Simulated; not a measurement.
# Rb2Hg2F6, PBE: a self-consistent calculation at fixed positions

Program: an electronic-structure code (development build), plane waves with its own PAW datasets. The cell is strained, with displaced atoms. It was generated, and needn't be a real material.

## Input

Lengths are in Å, energies in eV and positions fractional. Keys for the starting density, mixing and convergence are left out.

```yaml
crystal:
  lattice:
    - [9.203329, 0.038798, -0.055064]
    - [0.019399, 4.724655, -0.021293]
    - [-0.027532, -0.021293, 4.462002]
  atoms:
    - { symbol: Rb, position: [0.985429, 0.032876, 0.948003] }
    - { symbol: Rb, position: [0.496168, 0.030454, 0.997795] }
    - { symbol: Hg, position: [0.247346, 0.477413, 0.507263] }
    - { symbol: Hg, position: [0.755327, 0.53151, 0.479558] }
    - { symbol: F, position: [0.001561, 0.470821, 0.463513] }
    - { symbol: F, position: [0.510552, 0.494516, 0.54403] }
    - { symbol: F, position: [0.255622, 0.97479, 0.500043] }
    - { symbol: F, position: [0.741366, 0.025029, 0.502844] }
    - { symbol: F, position: [0.264939, 0.525087, 0.984308] }
    - { symbol: F, position: [0.765989, 0.4981, 0.981326] }
kpoints:
  mp_grid: { grid: [2, 4, 4], shift: [0.0, 0.0, 0.0] }
magnetization:
  spin_polarized: false
scf:
  occupations: { method: gaussian, width: 0.0551 }
  lower_state_search: "off"
hamiltonian:
  pseudopotentials: { kind: paw }
  xc: pbe
basis:
  ecutwfc: 420
```

## Result

- Free energy: -39014.5055 eV per cell, -3901.4505 eV per atom (its zero depends on the PAW datasets)
- Energy extrapolated to zero smearing: -39014.5055 eV per cell
- Valence electrons: 100
- k-points at the start of the run: 20
- Spin: not polarised

Electrons near each atom are the smooth valence density's integral over a sphere (radii in Å: Rb 1.40, Hg 1.40, F 0.96). The spheres may overlap, only waves up to 11 Å⁻¹ are summed, and the values aren't ionic charges.

| Atom | Electrons |
|---|---|
| Rb 1 | 7.43 |
| Rb 2 | 7.43 |
| Hg 3 | 18.39 |
| Hg 4 | 18.40 |
| F 5 | 6.66 |
| F 6 | 6.64 |
| F 7 | 6.64 |
| F 8 | 6.64 |
| F 9 | 6.66 |
| F 10 | 6.67 |

Long-wave Fourier components of the smooth valence density, as the integral over the cell of the density times exp(-iG·r), in electrons:

| h k l | d, Å | Re | Im |
|---|---|---|---|
| 1 0 0 | 9.203 | 0.31 | 0.92 |
| 0 1 0 | 4.724 | -32.3 | -2.06 |
| 2 0 0 | 4.601 | -32.2 | 3.22 |
| 0 0 1 | 4.462 | -32.1 | 2.52 |
| 1 1 0 | 4.217 | -3.37 | -0.94 |
| 1 -1 0 | 4.189 | 0.73 | 1.12 |
| 1 0 -1 | 4.034 | -2.63 | 1.56 |
| 1 0 1 | 3.996 | 1.53 | -1.34 |
| 2 1 0 | 3.310 | 23.5 | -5.61 |
| 2 -1 0 | 3.283 | 24.1 | 3.69 |
| 0 1 -1 | 3.259 | 22.6 | -1.62 |
| 0 1 1 | 3.229 | 23.4 | 0.73 |
| 2 0 -1 | 3.223 | 24.4 | 2.29 |
| 2 0 1 | 3.184 | 23.7 | 5.30 |

This state isn't known to be the ground state.
